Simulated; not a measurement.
# RhNaH3, r2SCAN with spin-orbit coupling: a self-consistent calculation at fixed positions

Program: an electronic-structure code (development build), plane waves with its own PAW datasets. The cell is a known structure type with other elements put in, at an estimated volume. It was generated, and needn't be a real material.

## Input

Lengths are in Å, energies in eV and positions fractional. Keys for the starting density, mixing and convergence are left out.

```yaml
crystal:
  lattice:
    - [3.527758, 0.0, 0.0]
    - [0.0, 3.527758, 0.0]
    - [0.0, 0.0, 3.527758]
  atoms:
    - { symbol: Rh, position: [0.0, 0.0, 0.0], spin: 1, spin_axis: [0.0, 0.0, 1.0] }
    - { symbol: Na, position: [0.5, 0.5, 0.5] }
    - { symbol: H, position: [0.5, 0.0, 0.0] }
    - { symbol: H, position: [0.0, 0.5, 0.0] }
    - { symbol: H, position: [0.0, 0.0, 0.5] }
kpoints:
  mp_grid: { grid: [5, 5, 5], shift: [0.0, 0.0, 0.0] }
magnetization:
  noncollinear: true
  spin_orbit: true
scf:
  occupations: { method: gaussian, width: 0.2264 }
hamiltonian:
  pseudopotentials: { kind: paw_fr }
  xc: r2scan
basis:
  ecutwfc: 500
```

## Result

- Free energy: -7946.2714 eV per cell, -1589.2543 eV per atom (its zero depends on the PAW datasets)
- Energy extrapolated to zero smearing: -7946.2576 eV per cell
- Valence electrons: 29
- k-points at the start of the run: 18
- Spin: spinor wavefunctions
- Total spin moment of the cell: about (0.0, 0.0, 0.7) μB

Electrons near each atom are the smooth valence density's integral over a sphere (radii in Å: Rh 1.40, Na 1.40, H 0.66). The spheres may overlap, only waves up to 11 Å⁻¹ are summed, and the values aren't ionic charges. The spin moments are the program's own, under a smooth weight round each atom that overlaps its neighbours', so an atom can show some of a neighbour's spin and they needn't add up to the total.

| Atom | Electrons | Spin moment (x, y, z), μB |
|---|---|---|
| Rh 1 | 16.50 | 0.00, 0.00, 0.51 |
| Na 2 | 8.40 | 0.00, 0.00, 0.01 |
| H 3 | 0.71 | 0.00, 0.00, 0.15 |
| H 4 | 0.71 | 0.00, 0.00, 0.15 |
| H 5 | 0.71 | 0.00, 0.00, 0.15 |

Long-wave Fourier components of the smooth valence density, as its integral over the cell times exp(-iG·r), in electrons:

| h k l | d, Å | Re | Im |
|---|---|---|---|
| 0 0 1 | 3.528 | 5.71 | 0.00 |
| 0 1 0 | 3.528 | 5.71 | 0.00 |
| 1 0 0 | 3.528 | 5.71 | 0.00 |
| 0 1 1 | 2.494 | 14.4 | 0.00 |
| 0 1 -1 | 2.494 | 14.4 | 0.00 |
| 1 0 1 | 2.494 | 14.4 | 0.00 |
| 1 0 -1 | 2.494 | 14.4 | 0.00 |
| 1 1 0 | 2.494 | 14.4 | 0.00 |
| 1 -1 0 | 2.494 | 14.4 | 0.00 |
| 1 1 1 | 2.037 | 0.11 | 0.00 |
| 1 1 -1 | 2.037 | 0.11 | 0.00 |
| 1 -1 1 | 2.037 | 0.11 | 0.00 |
| 1 -1 -1 | 2.037 | 0.11 | 0.00 |
| 0 0 2 | 1.764 | 11.2 | 0.00 |

This state isn't known to be the ground state.
